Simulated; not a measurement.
# EuF11Zr2Pd, r2SCAN: a self-consistent calculation at fixed positions

Program: an electronic-structure code (development build), plane waves with its own PAW datasets. The cell is a known structure type with other elements put in, then strained and with its atoms displaced. It was generated, and needn't be a real material.

## Input

Lengths are in Å, energies in eV and positions fractional. Keys for the starting density, mixing and convergence are left out.

```yaml
crystal:
  lattice:
    - [5.638701, -2.00535, 4.928388]
    - [-0.772467, 5.982007, 0.066553]
    - [-2.268249, -2.039999, 5.066206]
  atoms:
    - { symbol: Eu, position: [0.008725, 0.001057, 0.998509] }
    - { symbol: F, position: [0.350586, 0.733859, 0.252501] }
    - { symbol: F, position: [0.6442, 0.242457, 0.750952] }
    - { symbol: F, position: [0.494071, 0.487569, 0.510377] }
    - { symbol: F, position: [0.702552, 0.213973, 0.189967] }
    - { symbol: F, position: [0.297806, 0.785193, 0.756895] }
    - { symbol: Zr, position: [0.218575, 0.493842, 0.498676] }
    - { symbol: Zr, position: [0.788088, 0.52618, 0.518056] }
    - { symbol: Pd, position: [0.491968, 0.004308, 0.000115] }
    - { symbol: F, position: [0.00532, 0.350318, 0.326349] }
    - { symbol: F, position: [0.996314, 0.654255, 0.671241] }
    - { symbol: F, position: [0.30279, 0.220865, 0.220972] }
    - { symbol: F, position: [0.687265, 0.787943, 0.815102] }
    - { symbol: F, position: [0.107055, 0.273957, 0.720565] }
    - { symbol: F, position: [0.887838, 0.726338, 0.262222] }
kpoints:
  mp_grid: { grid: [3, 3, 4], shift: [0.5, 0.0, 0.5] }
magnetization:
  spin_polarized: false
scf:
  occupations: { method: fermi_dirac }
  lower_state_search: standard
hamiltonian:
  pseudopotentials: { kind: paw }
  xc: r2scan
basis:
  ecutwfc: 500
```

## Result

- Free energy: -33073.5677 eV per cell, -2204.9045 eV per atom (its zero depends on the PAW datasets)
- Energy extrapolated to zero smearing: -33073.3928 eV per cell
- Valence electrons: 136
- k-points at the start of the run: 18
- Spin: not polarised

Electrons near each atom are the smooth valence density's integral over a sphere (radii in Å: Eu 1.40, F 0.96, Zr 1.40, Pd 1.40). The spheres may overlap, only waves up to 11 Å⁻¹ are summed, and the values aren't ionic charges.

| Atom | Electrons |
|---|---|
| Eu 1 | 14.69 |
| F 2 | 6.73 |
| F 3 | 6.71 |
| F 4 | 6.75 |
| F 5 | 6.71 |
| F 6 | 6.76 |
| Zr 7 | 10.46 |
| Zr 8 | 10.17 |
| Pd 9 | 17.21 |
| F 10 | 6.84 |
| F 11 | 6.88 |
| F 12 | 6.77 |
| F 13 | 6.74 |
| F 14 | 6.81 |
| F 15 | 6.79 |

Long-wave Fourier components of the smooth valence density, as its integral over the cell times exp(-iG·r), in electrons:

| h k l | d, Å | Re | Im |
|---|---|---|---|
| 1 0 0 | 6.979 | 2.42 | -2.11 |
| 0 1 0 | 5.570 | 0.56 | 0.04 |
| 0 0 1 | 5.434 | 3.37 | 1.30 |
| 1 -1 0 | 5.072 | -10.3 | -0.82 |
| 1 0 1 | 5.044 | -11.7 | 2.18 |
| 1 -1 1 | 4.689 | -3.48 | -2.55 |
| 0 1 -1 | 4.307 | 61.3 | -1.50 |
| 1 1 0 | 3.873 | -8.33 | 0.92 |
| 1 0 -1 | 3.794 | -5.02 | 3.24 |
| 2 -1 1 | 3.579 | 7.20 | -1.27 |
| 0 1 1 | 3.574 | 40.9 | -0.72 |
| 2 0 0 | 3.490 | 9.62 | 0.40 |
| 2 0 1 | 3.414 | 41.8 | -1.31 |
| 2 -1 0 | 3.399 | 40.9 | -0.20 |

This state isn't known to be the ground state.
